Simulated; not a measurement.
# Mo12Ge4, PBE: a self-consistent calculation at fixed positions

Program: an electronic-structure code (development build), plane waves with its own PAW datasets. The cell is a known structure type with other elements put in, then strained and with its atoms displaced. It was generated, and needn't be a real material.

## Input

Lengths are in Å, energies in eV and positions fractional. Keys for the starting density, mixing and convergence are left out.

```yaml
crystal:
  lattice:
    - [-9.5e-05, 0.001029, 4.891658]
    - [4.964356, -4.964006, 2.444688]
    - [4.964657, 4.964212, -2.444881]
  atoms:
    - { symbol: Mo, position: [0.392695, 0.979112, 0.190673] }
    - { symbol: Mo, position: [0.615191, 0.194646, 0.005577] }
    - { symbol: Mo, position: [0.219253, 0.995415, 0.821415] }
    - { symbol: Mo, position: [0.808587, 0.814754, 0.006153] }
    - { symbol: Mo, position: [0.548967, 0.023133, 0.606402] }
    - { symbol: Mo, position: [0.427883, 0.587745, 0.014335] }
    - { symbol: Mo, position: [0.953055, 0.015208, 0.422111] }
    - { symbol: Mo, position: [0.059532, 0.378988, 0.026156] }
    - { symbol: Mo, position: [0.495751, 0.345302, 0.385012] }
    - { symbol: Mo, position: [0.147217, 0.347509, 0.656777] }
    - { symbol: Mo, position: [0.411614, 0.686067, 0.640725] }
    - { symbol: Mo, position: [0.792775, 0.701877, 0.33931] }
    - { symbol: Ge, position: [0.932459, 0.337101, 0.275704] }
    - { symbol: Ge, position: [0.735378, 0.278741, 0.710206] }
    - { symbol: Ge, position: [0.957268, 0.705662, 0.688228] }
    - { symbol: Ge, position: [0.300305, 0.713022, 0.302474] }
kpoints:
  mp_grid: { grid: [4, 3, 3], shift: [0.5, 0.0, 0.0] }
magnetization:
  spin_polarized: false
scf:
  occupations: { method: fermi_dirac }
  lower_state_search: "off"
hamiltonian:
  pseudopotentials: { kind: paw }
  xc: pbe
basis:
  ecutwfc: 420
```

## Result

- Free energy: -76647.2679 eV per cell, -4790.4542 eV per atom (its zero depends on the PAW datasets)
- Energy extrapolated to zero smearing: -76647.0600 eV per cell
- Valence electrons: 224
- k-points at the start of the run: 18
- Spin: not polarised

Electrons near each atom are the smooth valence density's integral over a sphere (radii in Å: Mo 1.40, Ge 1.40). The spheres may overlap, only waves up to 11 Å⁻¹ are summed, and the values aren't ionic charges.

| Atom | Electrons |
|---|---|
| Mo 1 | 13.00 |
| Mo 2 | 12.89 |
| Mo 3 | 12.95 |
| Mo 4 | 12.79 |
| Mo 5 | 13.03 |
| Mo 6 | 12.80 |
| Mo 7 | 12.87 |
| Mo 8 | 12.95 |
| Mo 9 | 12.92 |
| Mo 10 | 12.90 |
| Mo 11 | 12.97 |
| Mo 12 | 13.28 |
| Ge 13 | 13.88 |
| Ge 14 | 14.00 |
| Ge 15 | 13.79 |
| Ge 16 | 14.03 |

Long-wave Fourier components of the smooth valence density, as its integral over the cell times exp(-iG·r), in electrons:

| h k l | d, Å | Re | Im |
|---|---|---|---|
| 0 0 1 | 7.021 | -6.34 | -1.84 |
| 0 1 0 | 7.021 | 0.76 | 0.79 |
| 0 1 -1 | 4.965 | -7.49 | -8.06 |
| 0 1 1 | 4.965 | 2.82 | 2.19 |
| 1 0 0 | 4.389 | -3.21 | 1.95 |
| 1 0 -1 | 4.388 | -5.08 | -5.07 |
| 1 1 0 | 4.388 | 1.81 | -0.51 |
| 1 1 -1 | 4.387 | 1.13 | -2.32 |
| 0 0 2 | 3.511 | -13.0 | -8.96 |
| 0 2 0 | 3.510 | -26.7 | 8.39 |
| 1 0 1 | 3.288 | -2.27 | 1.08 |
| 1 -1 0 | 3.288 | -18.2 | 6.18 |
| 1 -1 -1 | 3.288 | -8.97 | 3.65 |
| 1 1 1 | 3.288 | -16.6 | -5.35 |

This state isn't known to be the ground state.
